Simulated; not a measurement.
# Pb4O2F2Br2, r2SCAN: a self-consistent calculation at fixed positions

Program: an electronic-structure code (development build), plane waves with its own PAW datasets. The cell is a known structure type with other elements put in, at an estimated volume, with no exact symmetry. It was generated, and needn't be a real material.

## Input

Lengths are in Å, energies in eV and positions fractional. Keys for the starting density, mixing and convergence are left out.

```yaml
crystal:
  lattice:
    - [-5.8888331, 0.08454977, -0.02816128]
    - [0.08454977, -5.79336541, -0.01772877]
    - [-0.01140634, 2.91611644, 6.40358478]
  atoms:
    - { symbol: Pb, position: [0.80279, 0.888961, 0.234771] }
    - { symbol: Pb, position: [0.180216, 0.336862, 0.284102] }
    - { symbol: Pb, position: [0.771535, 0.614802, 0.699992] }
    - { symbol: Pb, position: [0.238123, 0.093439, 0.707103] }
    - { symbol: O, position: [0.975073, 0.279045, 0.511888] }
    - { symbol: O, position: [0.006427, 0.769701, 0.492188] }
    - { symbol: F, position: [0.497709, 0.274382, 0.482011] }
    - { symbol: F, position: [0.476537, 0.741855, 0.540363] }
    - { symbol: Br, position: [0.767538, 0.244653, 0.97239] }
    - { symbol: Br, position: [0.222867, 0.710424, 0.032948] }
kpoints:
  mp_grid: { grid: [3, 4, 3], shift: [0.5, 0.0, 0.0] }
magnetization:
  spin_polarized: false
scf:
  occupations: { method: gaussian, width: 0.0888 }
  lower_state_search: "off"
hamiltonian:
  pseudopotentials: { kind: paw }
  xc: r2scan
basis:
  ecutwfc: 500
```

## Result

- Free energy: -56030.0114 eV per cell, -5603.0011 eV per atom (its zero depends on the PAW datasets)
- Energy extrapolated to zero smearing: -56030.0114 eV per cell
- Valence electrons: 96
- k-points at the start of the run: 19
- Spin: not polarised

Electrons near each atom are the smooth valence density's integral over a sphere (radii in Å: Pb 1.40, O 0.95, F 0.96, Br 1.40). The spheres may overlap, only waves up to 11 Å⁻¹ are summed, and the values aren't ionic charges.

| Atom | Electrons |
|---|---|
| Pb 1 | 11.79 |
| Pb 2 | 11.92 |
| Pb 3 | 11.88 |
| Pb 4 | 11.81 |
| O 5 | 5.67 |
| O 6 | 5.59 |
| F 7 | 6.69 |
| F 8 | 6.70 |
| Br 9 | 6.10 |
| Br 10 | 6.12 |

Long-wave Fourier components of the smooth valence density, as its integral over the cell times exp(-iG·r), in electrons:

| h k l | d, Å | Re | Im |
|---|---|---|---|
| 0 0 1 | 6.394 | -21.3 | 0.24 |
| 1 0 0 | 5.887 | 10.5 | 0.03 |
| 0 1 -1 | 5.288 | 5.56 | 3.41 |
| 0 1 0 | 5.263 | 0.77 | -1.20 |
| 1 0 -1 | 4.352 | 2.73 | 8.95 |
| 1 0 1 | 4.310 | 0.85 | -3.27 |
| 1 -1 0 | 3.984 | 14.9 | -1.78 |
| 1 -1 1 | 3.979 | 13.2 | 1.67 |
| 1 1 -1 | 3.891 | -16.3 | 4.44 |
| 1 1 0 | 3.866 | -13.4 | -3.01 |
| 0 1 -2 | 3.443 | -15.7 | 2.56 |
| 0 1 1 | 3.423 | -0.36 | 0.16 |
| 0 0 2 | 3.197 | -2.36 | -8.89 |
| 1 -1 -1 | 2.992 | -26.3 | 5.64 |

This state isn't known to be the ground state.
